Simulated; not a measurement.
# O6Au4, r2SCAN: a self-consistent calculation at fixed positions

Program: an electronic-structure code (development build), plane waves with its own PAW datasets. The cell matches entry 2105390 of the Crystallography Open Database, at 0.979 times its volume per atom.

## Input

Lengths are in Å, energies in eV and positions fractional. Keys for the starting density, mixing and convergence are left out.

```yaml
crystal:
  lattice:
    - [0.0, 0.0, 3.810303]
    - [0.0, -5.222042, 1.905152]
    - [6.367217, 0.0, -1.905152]
  atoms:
    - { symbol: O, position: [0.8107, 0.0, 0.0] }
    - { symbol: O, position: [0.5607, 0.5, 0.5] }
    - { symbol: O, position: [0.9391, 0.5332, 0.165] }
    - { symbol: O, position: [0.3073, 0.4668, 0.835] }
    - { symbol: O, position: [0.5241, 0.0332, 0.335] }
    - { symbol: O, position: [0.2223, 0.9668, 0.665] }
    - { symbol: Au, position: [0.5871, 0.7342, 0.9084] }
    - { symbol: Au, position: [0.4129, 0.2658, 0.0916] }
    - { symbol: Au, position: [0.4287, 0.2342, 0.5916] }
    - { symbol: Au, position: [0.0713, 0.7658, 0.4084] }
kpoints:
  mp_grid: { grid: [5, 4, 3], shift: [0.5, 0.5, 0.5] }
magnetization:
  spin_polarized: false
scf:
  occupations: { method: fermi_dirac, width: 0.0693 }
  lower_state_search: "off"
hamiltonian:
  pseudopotentials: { kind: paw }
  xc: r2scan
basis:
  ecutwfc: 500
```

## Result

- Free energy: -56051.1893 eV per cell, -5605.1189 eV per atom (its zero depends on the PAW datasets)
- Energy extrapolated to zero smearing: -56051.1893 eV per cell
- Valence electrons: 112
- k-points at the start of the run: 30
- Spin: not polarised

Electrons near each atom are the smooth valence density's integral over a sphere (radii in Å: O 0.95, Au 1.40). The spheres may overlap, only waves up to 11 Å⁻¹ are summed, and the values aren't ionic charges.

| Atom | Electrons |
|---|---|
| O 1 | 5.71 |
| O 2 | 5.71 |
| O 3 | 5.70 |
| O 4 | 5.70 |
| O 5 | 5.70 |
| O 6 | 5.70 |
| Au 7 | 18.24 |
| Au 8 | 18.24 |
| Au 9 | 18.24 |
| Au 10 | 18.24 |

Long-wave Fourier components of the smooth valence density, as its integral over the cell times exp(-iG·r), in electrons:

| h k l | d, Å | Re | Im |
|---|---|---|---|
| 0 1 1 | 4.038 | -4.51 | 0.00 |
| 0 1 -1 | 4.038 | -4.51 | 0.00 |
| 1 1 0 | 3.446 | -11.5 | 25.6 |
| 1 1 -1 | 3.446 | -25.6 | -11.5 |
| 1 0 0 | 3.446 | -25.6 | -11.5 |
| 1 0 -1 | 3.446 | -11.5 | 25.6 |
| 0 0 2 | 3.184 | 20.1 | 0.00 |
| 1 1 1 | 2.736 | 0.23 | -4.48 |
| 1 1 -2 | 2.736 | -4.48 | -0.23 |
| 1 0 1 | 2.736 | -4.48 | -0.23 |
| 1 0 -2 | 2.736 | 0.23 | -4.48 |
| 0 1 2 | 2.718 | -35.5 | 0.00 |
| 0 1 -2 | 2.718 | 35.5 | 0.00 |
| 0 2 0 | 2.611 | -17.2 | 0.00 |

This state isn't known to be the ground state.
